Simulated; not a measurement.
# IrP, r2SCAN +U with spin-orbit coupling: a self-consistent calculation at fixed positions

Program: an electronic-structure code (development build), plane waves with its own PAW datasets. The cell is a known structure type with other elements put in, at an estimated volume, with no exact symmetry. It was generated, and needn't be a real material.

## Input

Lengths are in Å, energies in eV and positions fractional. Keys for the starting density, mixing and convergence are left out.

```yaml
crystal:
  lattice:
    - [0.0, 2.76180317, 2.76180317]
    - [2.76180317, 0.0, 2.76180317]
    - [2.76180317, 2.76180317, 0.0]
  atoms:
    - { symbol: Ir, position: [0.007748566, 0.991065413, 0.992609168] }
    - { symbol: P, position: [0.260864533, 0.258356588, 0.241183867] }
kpoints:
  mp_grid: { grid: [6, 6, 6], shift: [0.0, 0.0, 0.0] }
magnetization:
  noncollinear: true
  spin_orbit: true
scf:
  occupations: { method: gaussian, width: 0.0447 }
hamiltonian:
  pseudopotentials: { kind: paw_fr }
  xc: r2scan
  hubbard:
    projectors: all-electron-ortho-atomic
    sites: [{ species: Ir, l: d, u_eff: 3.07 }]
basis:
  ecutwfc: 500
```

## Result

- Free energy: -12680.9074 eV per cell, -6340.4537 eV per atom (its zero depends on the PAW datasets)
- Energy extrapolated to zero smearing: -12680.9065 eV per cell
- Valence electrons: 22
- k-points at the start of the run: 112
- Spin: spinor wavefunctions, with every site's spin moment under 0.01 μB

Electrons near each atom are the smooth valence density's integral over a sphere (radii in Å: Ir 1.40, P 1.39). The spheres may overlap, only waves up to 11 Å⁻¹ are summed, and the values aren't ionic charges.

| Atom | Electrons |
|---|---|
| Ir 1 | 16.04 |
| P 2 | 4.78 |

Eigenvalues of the Hubbard occupation matrices (spin and orbital together):

- Ir 1 5d: 0.68 0.68 0.75 0.75 0.76 0.76 0.93 0.93 0.93 0.93

Long-wave Fourier components of the smooth valence density, as its integral over the cell times exp(-iG·r), in electrons:

| h k l | d, Å | Re | Im |
|---|---|---|---|
| 0 0 1 | 3.189 | 10.6 | -1.42 |
| 0 1 0 | 3.189 | 10.4 | -1.31 |
| 1 0 0 | 3.189 | 10.4 | -2.42 |
| 1 1 1 | 3.189 | 10.6 | 2.48 |
| 0 1 1 | 2.762 | 7.73 | 0.94 |
| 1 0 1 | 2.762 | 7.77 | 0.00 |
| 1 1 0 | 2.762 | 7.79 | 0.24 |
| 0 1 -1 | 1.953 | 5.68 | 0.03 |
| 1 0 -1 | 1.953 | 5.66 | -0.55 |
| 1 1 2 | 1.953 | 5.67 | 0.54 |
| 1 2 1 | 1.953 | 5.66 | 0.56 |
| 1 -1 0 | 1.953 | 5.65 | -0.57 |
| 2 1 1 | 1.953 | 5.69 | -0.01 |
| 0 1 2 | 1.665 | 3.80 | 0.43 |

This state isn't known to be the ground state.
